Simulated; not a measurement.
# S4N4C4Ca2, a composed functional: a self-consistent calculation at fixed positions

Program: an electronic-structure code (development build), plane waves with its own PAW datasets. The cell is a known structure type with other elements put in, at an estimated volume, with no exact symmetry. It was generated, and needn't be a real material.

## Input

Lengths are in Å, energies in eV and positions fractional. Keys for the starting density, mixing and convergence are left out.

```yaml
crystal:
  lattice:
    - [4.93723012, 3.33742038, 0.00730835]
    - [4.8648712, -3.22909577, 0.00220094]
    - [0.10703496, -0.00498899, -7.95376843]
  atoms:
    - { symbol: S, position: [0.74126, 0.853727, 0.325375] }
    - { symbol: S, position: [0.149634, 0.26155, 0.177622] }
    - { symbol: S, position: [0.262623, 0.146491, 0.666762] }
    - { symbol: S, position: [0.852219, 0.742367, 0.823265] }
    - { symbol: "N", position: [0.766534, 0.351452, 0.551807] }
    - { symbol: "N", position: [0.664351, 0.2336, 0.948067] }
    - { symbol: "N", position: [0.232705, 0.659317, 0.447772] }
    - { symbol: "N", position: [0.342818, 0.765422, 0.051646] }
    - { symbol: C, position: [0.9688, 0.258879, 0.608096] }
    - { symbol: C, position: [0.745072, 0.022801, 0.894803] }
    - { symbol: C, position: [0.020233, 0.75367, 0.39592] }
    - { symbol: C, position: [0.250233, 0.981768, 0.103536] }
    - { symbol: Ca, position: [0.592459, 0.414665, 0.254487] }
    - { symbol: Ca, position: [0.411313, 0.599472, 0.749223] }
kpoints:
  mp_grid: { grid: [3, 4, 3], shift: [0.0, 0.0, 0.5] }
magnetization:
  spin_polarized: false
scf:
  occupations: { method: fermi_dirac, width: 0.0784 }
  lower_state_search: "off"
hamiltonian:
  pseudopotentials: { kind: paw }
  xc: { exchange: slater, correlation: lyp }
basis:
  ecutwfc: 420
```

## Result

- Free energy: -9347.3472 eV per cell, -667.6677 eV per atom (its zero depends on the PAW datasets)
- Energy extrapolated to zero smearing: -9347.3472 eV per cell
- Valence electrons: 80
- k-points at the start of the run: 19
- Spin: not polarised

Electrons near each atom are the smooth valence density's integral over a sphere (radii in Å: S 1.32, N 1.02, C 1.06, Ca 1.40). The spheres may overlap, only waves up to 11 Å⁻¹ are summed, and the values aren't ionic charges.

| Atom | Electrons |
|---|---|
| S 1 | 5.57 |
| S 2 | 5.59 |
| S 3 | 5.49 |
| S 4 | 5.61 |
| N 5 | 5.21 |
| N 6 | 5.18 |
| N 7 | 5.11 |
| N 8 | 5.12 |
| C 9 | 4.60 |
| C 10 | 4.67 |
| C 11 | 4.53 |
| C 12 | 4.56 |
| Ca 13 | 8.33 |
| Ca 14 | 8.33 |

Long-wave Fourier components of the smooth valence density, as the integral over the cell of the density times exp(-iG·r), in electrons:

| h k l | d, Å | Re | Im |
|---|---|---|---|
| 0 0 1 | 7.954 | -0.59 | -0.03 |
| 1 0 0 | 5.511 | -5.91 | 0.44 |
| 0 1 0 | 5.399 | -5.93 | 0.69 |
| 1 1 0 | 4.900 | 15.5 | -0.97 |
| 1 0 1 | 4.542 | -7.28 | -0.10 |
| 1 0 -1 | 4.518 | -7.01 | 0.15 |
| 0 1 1 | 4.484 | 7.12 | 0.18 |
| 0 1 -1 | 4.450 | 8.12 | -0.21 |
| 1 1 1 | 4.195 | 0.36 | 0.20 |
| 1 1 -1 | 4.149 | -0.16 | 0.08 |
| 0 0 2 | 3.977 | -6.28 | 0.18 |
| 1 -1 0 | 3.283 | -0.19 | -0.03 |
| 1 0 2 | 3.234 | -5.28 | -0.39 |
| 1 0 -2 | 3.216 | 18.3 | -0.14 |

This state isn't known to be the ground state.
